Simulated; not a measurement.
# Y3Ga3Mg3, PBE: a self-consistent calculation at fixed positions

Program: an electronic-structure code (development build), plane waves with its own PAW datasets. The cell is strained, with displaced atoms. It was generated, and needn't be a real material.

## Input

Lengths are in Å, energies in eV and positions fractional. Keys for the starting density, mixing and convergence are left out.

```yaml
crystal:
  lattice:
    - [3.931621, 6.321938, 0.007983]
    - [-3.616548, 6.140031, -0.100662]
    - [0.066071, -0.03254, 4.503635]
  atoms:
    - { symbol: "Y", position: [0.547883, 0.440761, 0.508889] }
    - { symbol: "Y", position: [0.446173, 0.006098, 0.514162] }
    - { symbol: "Y", position: [0.991344, 0.592209, 0.471742] }
    - { symbol: Ga, position: [0.324054, 0.342642, 0.973789] }
    - { symbol: Ga, position: [0.642403, 0.652718, 0.9669] }
    - { symbol: Ga, position: [0.032552, 0.982775, 0.545941] }
    - { symbol: Mg, position: [0.235947, 0.76779, 0.978697] }
    - { symbol: Mg, position: [0.753025, 8.8e-05, 0.988897] }
    - { symbol: Mg, position: [0.992441, 0.235271, 0.012484] }
kpoints:
  mp_grid: { grid: [3, 3, 4], shift: [0.5, 0.5, 0.5] }
magnetization:
  spin_polarized: false
scf:
  occupations: { method: cold, width: 0.2931 }
  lower_state_search: "off"
hamiltonian:
  pseudopotentials: { kind: paw }
  xc: pbe
basis:
  ecutwfc: 420
```

## Result

- Free energy: -28670.1883 eV per cell, -3185.5765 eV per atom (its zero depends on the PAW datasets)
- Energy extrapolated to zero smearing: -28670.2105 eV per cell
- Valence electrons: 102
- k-points at the start of the run: 18
- Spin: not polarised

Electrons near each atom are the smooth valence density's integral over a sphere (radii in Å: Y 1.40, Ga 1.40, Mg 1.40). The spheres may overlap, only waves up to 11 Å⁻¹ are summed, and the values aren't ionic charges.

| Atom | Electrons |
|---|---|
| Y 1 | 8.84 |
| Y 2 | 8.82 |
| Y 3 | 8.77 |
| Ga 4 | 12.07 |
| Ga 5 | 12.06 |
| Ga 6 | 12.07 |
| Mg 7 | 9.08 |
| Mg 8 | 8.95 |
| Mg 9 | 8.96 |

Long-wave Fourier components of the smooth valence density, as its integral over the cell times exp(-iG·r), in electrons:

| h k l | d, Å | Re | Im |
|---|---|---|---|
| 1 0 0 | 6.595 | 0.65 | -3.16 |
| 0 1 0 | 6.311 | 2.36 | 2.37 |
| 1 1 0 | 6.225 | 5.58 | 0.10 |
| 0 0 1 | 4.502 | 13.4 | 8.01 |
| 1 -1 0 | 3.769 | 16.9 | 2.39 |
| 1 0 1 | 3.749 | -4.68 | -0.70 |
| 0 1 -1 | 3.723 | -5.15 | -4.82 |
| 2 1 0 | 3.714 | 16.7 | -5.34 |
| 1 0 -1 | 3.688 | -6.88 | 2.87 |
| 1 1 -1 | 3.675 | -3.74 | -4.99 |
| 1 1 1 | 3.621 | -2.88 | 1.45 |
| 0 1 1 | 3.610 | -8.09 | 0.31 |
| 1 2 0 | 3.562 | 14.3 | 6.37 |
| 2 0 0 | 3.298 | 8.65 | -4.87 |

This state isn't known to be the ground state.
